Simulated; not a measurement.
# FV, r2SCAN: a self-consistent calculation at fixed positions

Program: an electronic-structure code (development build), plane waves with its own PAW datasets. The system is an isolated atom, molecule or cluster in a periodic box.

## Input

Lengths are in Å, energies in eV and positions fractional. Keys for the starting density, mixing and convergence are left out.

```yaml
crystal:
  lattice:
    - [12.667981, 0.0, 0.0]
    - [0.0, 12.667981, 0.0]
    - [0.0, 0.0, 12.667981]
  atoms:
    - { symbol: F, position: [0.5, 0.5, 0.332592586], spin: 1.0 }
    - { symbol: V, position: [0.5, 0.5, 0.667407414], spin: 3.0 }
kpoints:
  mp_grid: { grid: [1, 1, 1], shift: [0.0, 0.0, 0.0] }
magnetization:
  spin_polarized: true
scf:
  occupations: { method: fermi_dirac }
hamiltonian:
  pseudopotentials: { kind: paw }
  xc: r2scan
basis:
  ecutwfc: 500
```

## Result

- Free energy: -3719.9243 eV per cell, -1859.9621 eV per atom (its zero depends on the PAW datasets)
- Energy extrapolated to zero smearing: -3719.8526 eV per cell
- Valence electrons: 20
- k-points at the start of the run: 1 (the crystal's symmetry wasn't imposed)
- Spin: collinear
- Total spin moment of the cell: about 4.0 μB

Electrons near each atom are the smooth valence density's integral over a sphere (radii in Å: F 0.96, V 1.40). The spheres may overlap, only waves up to 11 Å⁻¹ are summed, and the values aren't ionic charges. The spin moments are the program's own, from other spheres that don't overlap.

| Atom | Electrons | Spin moment, μB |
|---|---|---|
| F 1 | 6.49 | -0.49 |
| V 2 | 11.48 | 4.08 |

Long-wave Fourier components of the smooth valence density, as its integral over the cell times exp(-iG·r), in electrons:

| h k l | d, Å | Re | Im |
|---|---|---|---|
| 0 0 1 | 12.668 | -9.64 | 4.22 |
| 0 1 0 | 12.668 | -19.5 | 0.00 |
| 1 0 0 | 12.668 | -19.5 | 0.00 |
| 0 1 1 | 8.958 | 9.41 | -4.05 |
| 0 1 -1 | 8.958 | 9.41 | 4.05 |
| 1 0 1 | 8.958 | 9.41 | -4.05 |
| 1 0 -1 | 8.958 | 9.41 | 4.05 |
| 1 1 0 | 8.958 | 19.0 | 0.00 |
| 1 -1 0 | 8.958 | 19.0 | 0.00 |
| 1 1 1 | 7.314 | -9.19 | 3.88 |
| 1 1 -1 | 7.314 | -9.19 | -3.88 |
| 1 -1 1 | 7.314 | -9.18 | 3.90 |
| 1 -1 -1 | 7.314 | -9.18 | -3.90 |
| 0 0 2 | 6.334 | -9.31 | -3.71 |

This state isn't known to be the ground state.
